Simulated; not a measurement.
# Sc4B4, r2SCAN: a self-consistent calculation at fixed positions

Program: an electronic-structure code (development build), plane waves with its own PAW datasets. The cell is a known structure type with other elements put in, at an estimated volume. It was generated, and needn't be a real material.

## Input

Lengths are in Å, energies in eV and positions fractional. Keys for the starting density, mixing and convergence are left out.

```yaml
crystal:
  lattice:
    - [3.673291, 0.0, 0.0]
    - [1.836645, -5.47997, 0.0]
    - [0.0, 0.0, -5.47997]
  atoms:
    - { symbol: Sc, position: [0.4461, 0.1078, 0.75] }
    - { symbol: Sc, position: [0.5539, 0.8922, 0.25] }
    - { symbol: B, position: [0.0966, 0.8068, 0.9435] }
    - { symbol: B, position: [0.9034, 0.1932, 0.4435] }
    - { symbol: B, position: [0.9034, 0.1932, 0.0565] }
    - { symbol: B, position: [0.0966, 0.8068, 0.5565] }
    - { symbol: Sc, position: [0.7264, 0.5472, 0.75] }
    - { symbol: Sc, position: [0.2736, 0.4528, 0.25] }
kpoints:
  mp_grid: { grid: [5, 4, 4], shift: [0.0, 0.0, 0.5] }
magnetization:
  spin_polarized: false
scf:
  occupations: { method: fermi_dirac }
  lower_state_search: "off"
hamiltonian:
  pseudopotentials: { kind: paw }
  xc: r2scan
basis:
  ecutwfc: 500
```

## Result

- Free energy: -9191.7688 eV per cell, -1148.9711 eV per atom (its zero depends on the PAW datasets)
- Energy extrapolated to zero smearing: -9191.7211 eV per cell
- Valence electrons: 56
- k-points at the start of the run: 22
- Spin: not polarised

Electrons near each atom are the smooth valence density's integral over a sphere (radii in Å: Sc 1.40, B 1.15). The spheres may overlap, only waves up to 11 Å⁻¹ are summed, and the values aren't ionic charges.

| Atom | Electrons |
|---|---|
| Sc 1 | 9.69 |
| Sc 2 | 9.69 |
| B 3 | 2.69 |
| B 4 | 2.69 |
| B 5 | 2.69 |
| B 6 | 2.69 |
| Sc 7 | 9.65 |
| Sc 8 | 9.65 |

Long-wave Fourier components of the smooth valence density, as its integral over the cell times exp(-iG·r), in electrons:

| h k l | d, Å | Re | Im |
|---|---|---|---|
| 0 1 0 | 5.480 | 0.22 | 0.00 |
| 0 1 1 | 3.875 | 2.52 | 0.00 |
| 0 1 -1 | 3.875 | -2.52 | 0.00 |
| 1 0 0 | 3.483 | -9.85 | 0.00 |
| 1 1 0 | 3.483 | -9.85 | 0.00 |
| 1 0 1 | 2.939 | -7.23 | 0.00 |
| 1 0 -1 | 2.939 | 7.23 | 0.00 |
| 1 1 1 | 2.939 | 7.23 | 0.00 |
| 1 1 -1 | 2.939 | -7.23 | 0.00 |
| 0 2 0 | 2.740 | 8.20 | 0.00 |
| 0 0 2 | 2.740 | -19.2 | 0.00 |
| 1 -1 0 | 2.590 | -2.34 | 0.00 |
| 1 2 0 | 2.590 | -2.33 | 0.00 |
| 0 2 1 | 2.451 | 15.3 | 0.00 |

This state isn't known to be the ground state.
